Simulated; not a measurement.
# Si4Tm4Co2, PBE +U: a self-consistent calculation at fixed positions

Program: an electronic-structure code (development build), plane waves with its own PAW datasets. The cell is a known structure type with other elements put in, at an estimated volume. It was generated, and needn't be a real material.

## Input

Lengths are in Å, energies in eV and positions fractional. Keys for the starting density, mixing and convergence are left out.

```yaml
crystal:
  lattice:
    - [0.0, 4.03901137, 0.0]
    - [5.12446036, -2.01950569, 0.0]
    - [-0.36847948, 2.01950569, -8.54481011]
  atoms:
    - { symbol: Si, position: [0.3495, 0.2641, 0.5651] }
    - { symbol: Si, position: [0.6505, 0.7359, 0.4349] }
    - { symbol: Tm, position: [0.18848, 0.27187, 0.89491], spin: 2.0 }
    - { symbol: Tm, position: [0.81152, 0.72813, 0.10509], spin: 2.0 }
    - { symbol: Tm, position: [0.99928, 0.67198, 0.67342], spin: 2.0 }
    - { symbol: Tm, position: [0.00072, 0.32802, 0.32658], spin: 2.0 }
    - { symbol: Co, position: [0.2726, 0.9222, 0.377], spin: 3.0 }
    - { symbol: Co, position: [0.7274, 0.0778, 0.623], spin: 3.0 }
    - { symbol: Si, position: [0.497, 0.8693, 0.8753] }
    - { symbol: Si, position: [0.503, 0.1307, 0.1247] }
kpoints:
  mp_grid: { grid: [5, 4, 2], shift: [0.5, 0.5, 0.5] }
magnetization:
  spin_polarized: true
scf:
  occupations: { method: methfessel_paxton, width: 0.0467 }
hamiltonian:
  pseudopotentials: { kind: paw }
  xc: pbe
  hubbard:
    projectors: all-electron-ortho-atomic
    sites:
      - { species: Co, l: d, u_eff: 5.35 }
      - { species: Tm, l: f, u_eff: 4.22 }
basis:
  ecutwfc: 420
```

## Result

- Free energy: -64438.2371 eV per cell, -6443.8237 eV per atom (its zero depends on the PAW datasets)
- Energy extrapolated to zero smearing: -64438.2371 eV per cell
- Valence electrons: 142
- k-points at the start of the run: 20
- Spin: collinear
- Total spin moment of the cell: about 9.1 μB

Electrons near each atom are the smooth valence density's integral over a sphere (radii in Å: Si 1.40, Tm 1.40, Co 1.39). The spheres may overlap, only waves up to 11 Å⁻¹ are summed, and the values aren't ionic charges. The spin moments are the program's own, from other spheres that don't overlap.

| Atom | Electrons | Spin moment, μB |
|---|---|---|
| Si 1 | 3.72 | -0.01 |
| Si 2 | 3.72 | -0.01 |
| Tm 3 | 21.06 | 1.10 |
| Tm 4 | 21.06 | 1.10 |
| Tm 5 | 20.96 | 1.61 |
| Tm 6 | 20.96 | 1.61 |
| Co 7 | 16.93 | 1.76 |
| Co 8 | 16.93 | 1.76 |
| Si 9 | 3.54 | 0.00 |
| Si 10 | 3.54 | 0.00 |

Long-wave Fourier components of the smooth valence density, as its integral over the cell times exp(-iG·r), in electrons:

| h k l | d, Å | Re | Im |
|---|---|---|---|
| 0 0 1 | 8.545 | -10.6 | 0.00 |
| 0 1 0 | 5.120 | 6.13 | 0.00 |
| 0 1 -1 | 4.478 | -14.2 | 0.00 |
| 0 1 1 | 4.311 | -9.15 | 0.00 |
| 0 0 2 | 4.272 | -8.27 | 0.00 |
| 1 -1 1 | 3.682 | 38.7 | 0.00 |
| 1 0 0 | 3.682 | 38.7 | 0.00 |
| 1 0 1 | 3.658 | -1.48 | 0.00 |
| 1 -1 0 | 3.658 | -1.47 | 0.00 |
| 0 1 -2 | 3.352 | -31.3 | 0.00 |
| 0 1 2 | 3.213 | 47.0 | 0.00 |
| 1 -1 2 | 3.159 | -4.58 | 0.00 |
| 1 0 -1 | 3.159 | -4.59 | 0.00 |
| 1 0 2 | 3.114 | 36.9 | 0.00 |

A later search on this cell and these settings reached a lower state, so the state above isn't the ground state. An open f shell has many self-consistent states, and a run often ends in a higher one.
